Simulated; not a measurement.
# Al2Lu, revPBE: a self-consistent calculation at fixed positions

Program: an electronic-structure code (development build), plane waves with its own PAW datasets. The cell is a known structure type with other elements put in, at an estimated volume, with no exact symmetry. It was generated, and needn't be a real material.

## Input

Lengths are in Å, energies in eV and positions fractional. Keys for the starting density, mixing and convergence are left out.

```yaml
crystal:
  lattice:
    - [4.26427233, 0.02963795, 0.03388394]
    - [-2.10646859, 3.70621038, -0.00286886]
    - [0.03213931, 0.01541319, 4.05987512]
  atoms:
    - { symbol: Al, position: [0.3139, 0.695272, 0.440468] }
    - { symbol: Al, position: [0.691428, 0.39746, 0.448842] }
    - { symbol: Lu, position: [0.982088, 0.952802, 0.037508] }
kpoints:
  mp_grid: { grid: [5, 5, 5], shift: [0.0, 0.0, 0.5] }
magnetization:
  spin_polarized: false
scf:
  occupations: { method: fermi_dirac }
  lower_state_search: "off"
hamiltonian:
  pseudopotentials: { kind: paw }
  xc: revpbe
basis:
  ecutwfc: 420
```

## Result

- Free energy: -15820.4578 eV per cell, -5273.4859 eV per atom (its zero depends on the PAW datasets)
- Energy extrapolated to zero smearing: -15820.4331 eV per cell
- Valence electrons: 31
- k-points at the start of the run: 63
- Spin: not polarised

Electrons near each atom are the smooth valence density's integral over a sphere (radii in Å: Al 1.40, Lu 1.40). The spheres may overlap, only waves up to 11 Å⁻¹ are summed, and the values aren't ionic charges.

| Atom | Electrons |
|---|---|
| Al 1 | 2.35 |
| Al 2 | 2.37 |
| Lu 3 | 22.88 |

Long-wave Fourier components of the smooth valence density, as its integral over the cell times exp(-iG·r), in electrons:

| h k l | d, Å | Re | Im |
|---|---|---|---|
| 0 0 1 | 4.059 | 17.0 | -5.59 |
| 1 0 0 | 3.721 | 18.2 | 2.18 |
| 0 1 0 | 3.721 | 17.0 | 6.01 |
| 1 -1 0 | 3.678 | 17.7 | -3.82 |
| 1 0 1 | 2.767 | 16.4 | -1.93 |
| 0 1 1 | 2.753 | 16.7 | 1.00 |
| 1 -1 1 | 2.739 | 15.0 | -6.36 |
| 0 1 -1 | 2.733 | 14.1 | 7.93 |
| 1 0 -1 | 2.720 | 15.3 | 5.41 |
| 1 -1 -1 | 2.712 | 16.4 | 0.81 |
| 1 1 0 | 2.157 | 12.2 | 5.43 |
| 2 -1 0 | 2.132 | 13.1 | -1.03 |
| 1 -2 0 | 2.131 | 11.6 | -6.28 |
| 0 0 2 | 2.030 | 11.2 | -5.83 |

This state isn't known to be the ground state.
